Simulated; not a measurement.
# V4O4H4F4, r2SCAN: a self-consistent calculation at fixed positions

Program: an electronic-structure code (development build), plane waves with its own PAW datasets. The cell is a known structure type with other elements put in, at an estimated volume. It was generated, and needn't be a real material.

## Input

Lengths are in Å, energies in eV and positions fractional. Keys for the starting density, mixing and convergence are left out.

```yaml
crystal:
  lattice:
    - [10.09128895, 0.0, 0.0]
    - [0.0, 3.07089747, 0.0]
    - [0.0, 0.0, 4.65345726]
  atoms:
    - { symbol: V, position: [0.13816, 0.75, 0.5313] }
    - { symbol: V, position: [0.36184, 0.25, 0.0313] }
    - { symbol: V, position: [0.63816, 0.75, 0.9687] }
    - { symbol: V, position: [0.86184, 0.25, 0.4687] }
    - { symbol: O, position: [0.449, 0.75, 0.787] }
    - { symbol: O, position: [0.051, 0.25, 0.287] }
    - { symbol: O, position: [0.949, 0.75, 0.713] }
    - { symbol: O, position: [0.551, 0.25, 0.213] }
    - { symbol: H, position: [0.9394, 0.75, 0.9029] }
    - { symbol: H, position: [0.5606, 0.25, 0.4029] }
    - { symbol: H, position: [0.4394, 0.75, 0.5971] }
    - { symbol: H, position: [0.0606, 0.25, 0.0971] }
    - { symbol: F, position: [0.204, 0.25, 0.774] }
    - { symbol: F, position: [0.296, 0.75, 0.274] }
    - { symbol: F, position: [0.704, 0.25, 0.726] }
    - { symbol: F, position: [0.796, 0.75, 0.226] }
kpoints:
  mp_grid: { grid: [2, 6, 4], shift: [0.5, 0.5, 0.5] }
magnetization:
  spin_polarized: false
scf:
  occupations: { method: gaussian, width: 0.0108 }
  lower_state_search: "off"
hamiltonian:
  pseudopotentials: { kind: paw }
  xc: r2scan
basis:
  ecutwfc: 500
```

## Result

- Free energy: -17247.0255 eV per cell, -1077.9391 eV per atom (its zero depends on the PAW datasets)
- Energy extrapolated to zero smearing: -17247.0245 eV per cell
- Valence electrons: 108
- k-points at the start of the run: 6
- Spin: not polarised

Electrons near each atom are the smooth valence density's integral over a sphere (radii in Å: V 1.40, O 0.95, H 0.66, F 0.96). The spheres may overlap, only waves up to 11 Å⁻¹ are summed, and the values aren't ionic charges.

| Atom | Electrons |
|---|---|
| V 1 | 12.57 |
| V 2 | 12.57 |
| V 3 | 12.57 |
| V 4 | 12.57 |
| O 5 | 6.01 |
| O 6 | 6.01 |
| O 7 | 6.01 |
| O 8 | 6.01 |
| H 9 | 1.29 |
| H 10 | 1.29 |
| H 11 | 1.29 |
| H 12 | 1.29 |
| F 13 | 6.82 |
| F 14 | 6.82 |
| F 15 | 6.82 |
| F 16 | 6.82 |

Long-wave Fourier components of the smooth valence density, as its integral over the cell times exp(-iG·r), in electrons:

| h k l | d, Å | Re | Im |
|---|---|---|---|
| 2 0 0 | 5.046 | -8.78 | 0.00 |
| 1 0 1 | 4.226 | -27.1 | 0.00 |
| 1 0 -1 | 4.226 | -27.1 | 0.00 |
| 2 0 1 | 3.421 | 7.15 | 0.00 |
| 2 0 -1 | 3.421 | -7.15 | 0.00 |
| 3 0 1 | 2.726 | 22.4 | 0.00 |
| 3 0 -1 | 2.726 | 22.4 | 0.00 |
| 2 1 0 | 2.623 | 7.88 | 0.00 |
| 2 -1 0 | 2.623 | -7.88 | 0.00 |
| 0 1 1 | 2.563 | -2.91 | 0.00 |
| 0 1 -1 | 2.563 | 2.91 | 0.00 |
| 4 0 0 | 2.523 | -15.4 | 0.00 |
| 1 1 1 | 2.484 | -23.8 | 0.00 |
| 1 1 -1 | 2.484 | -23.8 | 0.00 |

This state isn't known to be the ground state.
